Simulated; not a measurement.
# CoIn2, PBE +U with spin-orbit coupling: a self-consistent calculation at fixed positions

Program: an electronic-structure code (development build), plane waves with its own PAW datasets. The cell is a known structure type with other elements put in, then strained and with its atoms displaced. It was generated, and needn't be a real material.

## Input

Lengths are in Å, energies in eV and positions fractional. Keys for the starting density, mixing and convergence are left out.

```yaml
crystal:
  lattice:
    - [1.705557, 3.038054, -0.031325]
    - [-1.821835, 3.105187, 0.037908]
    - [-0.116263, 0.006383, 5.807479]
  atoms:
    - { symbol: Co, position: [0.951045, 0.065115, 0.004751], spin: 3, spin_axis: [0.48951, 0.87195, -0.00899] }
    - { symbol: In, position: [0.256396, 0.413053, 0.246728] }
    - { symbol: In, position: [0.633208, 0.656949, 0.725694] }
kpoints:
  mp_grid: { grid: [6, 6, 3], shift: [0.5, 0.0, 0.5] }
magnetization:
  noncollinear: true
  spin_orbit: true
scf:
  occupations: { method: fermi_dirac }
hamiltonian:
  pseudopotentials: { kind: paw_fr }
  xc: pbe
  hubbard:
    projectors: all-electron-ortho-atomic
    sites: [{ species: Co, l: d, u_eff: 2.45 }]
basis:
  ecutwfc: 420
```

## Result

- Free energy: -16322.9867 eV per cell, -5440.9956 eV per atom (its zero depends on the PAW datasets)
- Energy extrapolated to zero smearing: -16322.9603 eV per cell
- Valence electrons: 43
- k-points at the start of the run: 108
- Spin: spinor wavefunctions
- Total spin moment of the cell: about (0.2, 1.3, 0.0) μB

Electrons near each atom are the smooth valence density's integral over a sphere (radii in Å: Co 1.39, In 1.40). The spheres may overlap, only waves up to 11 Å⁻¹ are summed, and the values aren't ionic charges. The spin moments are the program's own, under a smooth weight round each atom that overlaps its neighbours', so an atom can show some of a neighbour's spin and they needn't add up to the total.

| Atom | Electrons | Spin moment (x, y, z), μB |
|---|---|---|
| Co 1 | 16.76 | 0.23, 1.32, 0.04 |
| In 2 | 11.60 | 0.00, 0.00, 0.00 |
| In 3 | 11.50 | 0.00, 0.00, 0.00 |

Eigenvalues of the Hubbard occupation matrices (spin and orbital together):

- Co 1 3d: 0.12 0.51 0.84 0.88 0.90 0.92 0.92 0.95 0.96 0.97

Long-wave Fourier components of the smooth valence density, as its integral over the cell times exp(-iG·r), in electrons:

| h k l | d, Å | Re | Im |
|---|---|---|---|
| 0 0 1 | 5.804 | 14.1 | -0.60 |
| 0 1 0 | 3.107 | 0.86 | -2.69 |
| 1 1 0 | 3.070 | 7.13 | -2.04 |
| 1 0 0 | 3.007 | 6.73 | 1.90 |
| 0 0 2 | 2.902 | -1.94 | -3.26 |
| 0 1 1 | 2.781 | 1.98 | -3.96 |
| 1 1 1 | 2.715 | 24.6 | 1.18 |
| 1 1 -1 | 2.713 | -0.44 | -1.36 |
| 1 0 -1 | 2.707 | 23.8 | 7.29 |
| 0 1 -1 | 2.700 | 20.6 | -7.43 |
| 1 0 1 | 2.635 | 0.40 | -1.83 |
| 0 1 2 | 2.159 | 17.5 | -5.01 |
| 1 0 -2 | 2.124 | 12.0 | 4.09 |
| 1 1 2 | 2.110 | 12.3 | -0.87 |

This state isn't known to be the ground state.
